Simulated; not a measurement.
# Ge2BLi4, PBE0: a self-consistent calculation at fixed positions

Program: an electronic-structure code (development build), plane waves with its own PAW datasets. The cell is strained, with displaced atoms. It was generated, and needn't be a real material.

## Input

Lengths are in Å, energies in eV and positions fractional. Keys for the starting density, mixing and convergence are left out.

```yaml
crystal:
  lattice:
    - [4.305054, 0.07204, -0.076088]
    - [-2.090138, 3.813477, 0.054307]
    - [-2.235903, 1.272856, 6.06381]
  atoms:
    - { symbol: Ge, position: [0.405458, 0.590633, 0.218672] }
    - { symbol: Ge, position: [0.271084, 0.751864, 0.792549] }
    - { symbol: B, position: [0.107308, 0.866118, 0.368264] }
    - { symbol: Li, position: [0.814807, 0.145281, 0.504876] }
    - { symbol: Li, position: [0.690038, 0.308447, 0.102] }
    - { symbol: Li, position: [0.998376, 0.017583, 0.986279] }
    - { symbol: Li, position: [0.548461, 0.445551, 0.629783] }
kpoints:
  mp_grid: { grid: [3, 3, 2], shift: [0, 0, 0] }
magnetization:
  spin_polarized: false
scf:
  occupations: { method: fermi_dirac }
hamiltonian:
  pseudopotentials: { kind: paw }
  xc: pbe0
basis:
  ecutwfc: 420
```

## Result

The hybrid ran on the mesh above. Its free energy and density were then corrected to a 5×5×3 mesh, by adding the change that a PBE run showed between the two meshes.

- Free energy: -9565.6620 eV per cell, -1366.5231 eV per atom (its zero depends on the PAW datasets)
- Valence electrons: 43
- k-points at the start of the run: 10
- Spin: not polarised

Electrons near each atom are the smooth valence density's integral over a sphere (radii in Å: Ge 1.40, B 1.15, Li 1.40). The spheres may overlap, only waves up to 11 Å⁻¹ are summed, and the values aren't ionic charges.

| Atom | Electrons |
|---|---|
| Ge 1 | 12.90 |
| Ge 2 | 12.91 |
| B 3 | 2.25 |
| Li 4 | 2.71 |
| Li 5 | 2.85 |
| Li 6 | 2.86 |
| Li 7 | 2.87 |

Long-wave Fourier components of the smooth valence density, as its integral over the cell times exp(-iG·r), in electrons:

| h k l | d, Å | Re | Im |
|---|---|---|---|
| 0 0 1 | 6.017 | 4.42 | -1.26 |
| 0 1 0 | 3.756 | -7.13 | 13.5 |
| 1 0 0 | 3.707 | -8.81 | -13.4 |
| 1 -1 -1 | 3.652 | -8.44 | 13.9 |
| 0 1 1 | 3.552 | -5.20 | 10.6 |
| 1 0 -1 | 3.543 | -5.13 | -9.43 |
| 1 -1 0 | 3.385 | -4.89 | 8.55 |
| 0 0 2 | 3.009 | -13.4 | -0.82 |
| 0 1 -1 | 2.915 | 3.27 | -3.47 |
| 1 -1 -2 | 2.913 | 3.25 | -1.41 |
| 1 0 1 | 2.873 | 3.11 | 1.41 |
| 1 0 -2 | 2.656 | 4.74 | 8.79 |
| 0 1 2 | 2.645 | 3.86 | -8.09 |
| 1 -1 1 | 2.541 | 5.12 | -8.92 |

This state isn't known to be the ground state.
